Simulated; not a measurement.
# Tm2Nb2O8, PBE +U: a self-consistent calculation at fixed positions

Program: an electronic-structure code (development build), plane waves with its own PAW datasets. The cell is a known structure type with other elements put in, at an estimated volume. It was generated, and needn't be a real material.

## Input

Lengths are in Å, energies in eV and positions fractional. Keys for the starting density, mixing and convergence are left out.

```yaml
crystal:
  lattice:
    - [-0.403514, 0.0, 5.056837]
    - [5.300948, 0.0, 0.0]
    - [2.448717, 5.477246, 2.528418]
  atoms:
    - { symbol: Tm, position: [0.87901, 0.12901, 0.24198] }
    - { symbol: Tm, position: [0.12099, 0.87099, 0.75802] }
    - { symbol: Nb, position: [0.35628, 0.60628, 0.28744] }
    - { symbol: Nb, position: [0.64372, 0.39372, 0.71256] }
    - { symbol: O, position: [0.49157, 0.28591, 0.43614] }
    - { symbol: O, position: [0.07229, 0.77795, 0.43614] }
    - { symbol: O, position: [0.50843, 0.71409, 0.56386] }
    - { symbol: O, position: [0.92771, 0.22205, 0.56386] }
    - { symbol: O, position: [0.78732, 0.44772, 0.9203] }
    - { symbol: O, position: [0.29238, 0.13198, 0.9203] }
    - { symbol: O, position: [0.21268, 0.55228, 0.0797] }
    - { symbol: O, position: [0.70762, 0.86802, 0.0797] }
kpoints:
  mp_grid: { grid: [4, 4, 4], shift: [0.0, 0.0, 0.0] }
magnetization:
  spin_polarized: false
scf:
  occupations: { method: gaussian, width: 0.0125 }
  lower_state_search: "off"
hamiltonian:
  pseudopotentials: { kind: paw }
  xc: pbe
  hubbard:
    projectors: atomic
    sites:
      - { species: Nb, l: d, u_eff: 2.36 }
      - { species: Tm, l: f, u_eff: 7.28 }
      - { species: O, l: p, u_eff: 5.81 }
basis:
  ecutwfc: 420
```

## Result

- Free energy: -39462.6215 eV per cell, -3288.5518 eV per atom (its zero depends on the PAW datasets)
- Energy extrapolated to zero smearing: -39462.6215 eV per cell
- Valence electrons: 120
- k-points at the start of the run: 24
- Spin: not polarised

Electrons near each atom are the smooth valence density's integral over a sphere (radii in Å: Tm 1.40, Nb 1.40, O 0.95). The spheres may overlap, only waves up to 11 Å⁻¹ are summed, and the values aren't ionic charges.

| Atom | Electrons |
|---|---|
| Tm 1 | 20.69 |
| Tm 2 | 20.69 |
| Nb 3 | 12.14 |
| Nb 4 | 12.14 |
| O 5 | 5.83 |
| O 6 | 5.83 |
| O 7 | 5.83 |
| O 8 | 5.83 |
| O 9 | 5.85 |
| O 10 | 5.85 |
| O 11 | 5.85 |
| O 12 | 5.85 |

Eigenvalues of the Hubbard occupation matrices (for one spin):

- Tm 1 4f: 0.02 1.00 1.00 1.00 1.00 1.00 1.00
- Tm 2 4f: 0.02 1.00 1.00 1.00 1.00 1.00 1.00
- Nb 3 4d: 0.41 0.46 0.50 0.58 0.59
- Nb 4 4d: 0.41 0.46 0.50 0.58 0.59
- O 5 2p: 0.92 0.94 0.95
- O 6 2p: 0.92 0.94 0.95
- O 7 2p: 0.92 0.94 0.95
- O 8 2p: 0.92 0.94 0.95
- O 9 2p: 0.92 0.93 0.93
- O 10 2p: 0.92 0.93 0.93
- O 11 2p: 0.92 0.93 0.93
- O 12 2p: 0.92 0.93 0.93

Long-wave Fourier components of the smooth valence density, as its integral over the cell times exp(-iG·r), in electrons:

| h k l | d, Å | Re | Im |
|---|---|---|---|
| 0 0 1 | 5.477 | -3.63 | 0.00 |
| 0 1 0 | 4.759 | 7.93 | 0.00 |
| 0 1 1 | 4.759 | -7.93 | 0.00 |
| 1 0 0 | 4.591 | 14.4 | 0.00 |
| 1 0 1 | 4.591 | 14.4 | 0.00 |
| 1 -1 -1 | 3.127 | -45.6 | 0.00 |
| 1 -1 1 | 3.127 | 45.6 | 0.00 |
| 0 1 2 | 3.004 | -11.5 | 0.00 |
| 0 1 -1 | 3.004 | 11.5 | 0.00 |
| 1 0 2 | 2.960 | -6.06 | 0.00 |
| 1 0 -1 | 2.960 | -6.06 | 0.00 |
| 1 1 2 | 2.959 | -43.1 | 0.00 |
| 1 1 0 | 2.959 | 43.1 | 0.00 |
| 0 0 2 | 2.739 | -18.7 | 0.00 |

This state isn't known to be the ground state.
